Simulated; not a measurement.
# B2O6V2, r2SCAN +U: a self-consistent calculation at fixed positions

Program: an electronic-structure code (development build), plane waves with its own PAW datasets. The cell is strained, with displaced atoms. It was generated, and needn't be a real material.

## Input

Lengths are in Å, energies in eV and positions fractional. Keys for the starting density, mixing and convergence are left out.

```yaml
crystal:
  lattice:
    - [2.32784, 4.000958, 0.025085]
    - [-2.253118, 3.957817, -0.005923]
    - [0.007459, -2.641377, 4.778454]
  atoms:
    - { symbol: B, position: [0.253332, 0.243826, 0.746786] }
    - { symbol: B, position: [0.748051, 0.746223, 0.24905] }
    - { symbol: O, position: [0.951816, 0.256063, 0.749354] }
    - { symbol: O, position: [0.550028, 0.949419, 0.751178] }
    - { symbol: O, position: [0.252342, 0.545692, 0.752929] }
    - { symbol: O, position: [0.047499, 0.746895, 0.246805] }
    - { symbol: O, position: [0.44621, 0.051394, 0.248619] }
    - { symbol: O, position: [0.75113, 0.446536, 0.247657] }
    - { symbol: V, position: [0.008464, 0.993187, 0.003694] }
    - { symbol: V, position: [0.496099, 0.506709, 0.497971] }
kpoints:
  mp_grid: { grid: [5, 5, 4], shift: [0.0, 0.0, 0.5] }
magnetization:
  spin_polarized: false
scf:
  occupations: { method: fermi_dirac, width: 0.0151 }
  lower_state_search: "off"
hamiltonian:
  pseudopotentials: { kind: paw }
  xc: r2scan
  hubbard: { projectors: atomic, sites: [{ species: V, l: d, u_eff: 6.79 }] }
basis:
  ecutwfc: 500
```

## Result

- Free energy: -9555.5598 eV per cell, -955.5560 eV per atom (its zero depends on the PAW datasets)
- Energy extrapolated to zero smearing: -9555.5598 eV per cell
- Valence electrons: 68
- k-points at the start of the run: 50
- Spin: not polarised

Electrons near each atom are the smooth valence density's integral over a sphere (radii in Å: B 1.15, O 0.95, V 1.40). The spheres may overlap, only waves up to 11 Å⁻¹ are summed, and the values aren't ionic charges.

| Atom | Electrons |
|---|---|
| B 1 | 5.52 |
| B 2 | 5.29 |
| O 3 | 5.97 |
| O 4 | 6.01 |
| O 5 | 6.01 |
| O 6 | 5.98 |
| O 7 | 5.98 |
| O 8 | 6.01 |
| V 9 | 12.66 |
| V 10 | 12.63 |

Eigenvalues of the Hubbard occupation matrices (for one spin):

- V 9 3d: 0.10 0.13 0.34 0.41 0.99
- V 10 3d: 0.10 0.13 0.35 0.40 0.99

Long-wave Fourier components of the smooth valence density, as the integral over the cell of the density times exp(-iG·r), in electrons:

| h k l | d, Å | Re | Im |
|---|---|---|---|
| 0 0 1 | 4.785 | 0.33 | -0.35 |
| 1 0 0 | 3.869 | -0.09 | -0.84 |
| 1 1 -1 | 3.830 | -0.04 | 0.75 |
| 0 1 0 | 3.788 | -0.21 | 0.53 |
| 1 1 0 | 3.487 | 11.1 | -0.40 |
| 1 0 -1 | 3.475 | 11.3 | -0.03 |
| 0 1 -1 | 3.466 | 11.1 | 0.32 |
| 1 0 1 | 2.691 | 20.3 | -0.45 |
| 1 1 -2 | 2.659 | 20.3 | 0.06 |
| 0 1 1 | 2.640 | 20.1 | -0.02 |
| 0 0 2 | 2.392 | -10.5 | -0.36 |
| 1 1 1 | 2.333 | -0.06 | -0.26 |
| 0 1 -2 | 2.330 | 0.09 | 1.28 |
| 1 0 -2 | 2.317 | 0.07 | 0.20 |

A later search on this cell and these settings reached a state 1.2 meV per atom lower, so the state above isn't the ground state.
